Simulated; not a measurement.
# Zr4N4Br4, PBE: a self-consistent calculation at fixed positions

Program: an electronic-structure code (development build), plane waves with its own PAW datasets. The cell is strained, with displaced atoms. It was generated, and needn't be a real material.

## Input

Lengths are in Å, energies in eV and positions fractional. Keys for the starting density, mixing and convergence are left out.

```yaml
crystal:
  lattice:
    - [4.040202, 3.562803, -0.008979]
    - [-3.957223, 3.467427, -0.009815]
    - [0.000884, -0.022832, 8.478436]
  atoms:
    - { symbol: Zr, position: [0.239685, 0.245593, 0.093305] }
    - { symbol: Zr, position: [0.750347, 0.747886, 0.090446] }
    - { symbol: Zr, position: [0.743666, 0.249258, 0.902726] }
    - { symbol: Zr, position: [0.24862, 0.755688, 0.903793] }
    - { symbol: "N", position: [0.004923, 0.996269, 0.95926] }
    - { symbol: "N", position: [0.500734, 0.496244, 0.966189] }
    - { symbol: "N", position: [0.50314, 0.004469, 0.036269] }
    - { symbol: "N", position: [0.995085, 0.499564, 0.032003] }
    - { symbol: Br, position: [0.008924, 0.005127, 0.34685] }
    - { symbol: Br, position: [0.499453, 0.492645, 0.349471] }
    - { symbol: Br, position: [0.487807, 0.997581, 0.654253] }
    - { symbol: Br, position: [0.99812, 0.486897, 0.654326] }
kpoints:
  mp_grid: { grid: [4, 4, 2], shift: [0.0, 0.0, 0.0] }
magnetization:
  spin_polarized: false
scf:
  occupations: { method: fermi_dirac }
  lower_state_search: "off"
hamiltonian:
  pseudopotentials: { kind: paw }
  xc: pbe
basis:
  ecutwfc: 420
```

## Result

- Free energy: -29422.2691 eV per cell, -2451.8558 eV per atom (its zero depends on the PAW datasets)
- Energy extrapolated to zero smearing: -29422.2691 eV per cell
- Valence electrons: 96
- k-points at the start of the run: 20
- Spin: not polarised

Electrons near each atom are the smooth valence density's integral over a sphere (radii in Å: Zr 1.40, N 1.02, Br 1.40). The spheres may overlap, only waves up to 11 Å⁻¹ are summed, and the values aren't ionic charges.

| Atom | Electrons |
|---|---|
| Zr 1 | 10.59 |
| Zr 2 | 10.61 |
| Zr 3 | 10.61 |
| Zr 4 | 10.60 |
| N 5 | 5.20 |
| N 6 | 5.17 |
| N 7 | 5.17 |
| N 8 | 5.18 |
| Br 9 | 6.12 |
| Br 10 | 6.10 |
| Br 11 | 6.13 |
| Br 12 | 6.12 |

Long-wave Fourier components of the smooth valence density, as its integral over the cell times exp(-iG·r), in electrons:

| h k l | d, Å | Re | Im |
|---|---|---|---|
| 0 0 1 | 8.478 | 39.8 | 0.82 |
| 1 0 0 | 5.342 | 0.32 | -0.54 |
| 0 1 0 | 5.218 | 0.49 | -0.91 |
| 1 0 -1 | 4.528 | 0.35 | 0.66 |
| 1 0 1 | 4.512 | 0.23 | 0.33 |
| 0 1 -1 | 4.452 | 0.52 | 0.20 |
| 0 1 1 | 4.436 | 0.22 | 0.51 |
| 0 0 2 | 4.239 | 21.2 | 0.81 |
| 1 -1 0 | 3.998 | 0.00 | -1.20 |
| 1 -1 1 | 3.616 | 0.31 | -25.5 |
| 1 -1 -1 | 3.616 | -0.12 | 24.1 |
| 1 1 0 | 3.514 | 0.04 | -1.35 |
| 1 0 -2 | 3.327 | -0.09 | 0.59 |
| 1 0 2 | 3.314 | -0.06 | 0.21 |

This state isn't known to be the ground state.
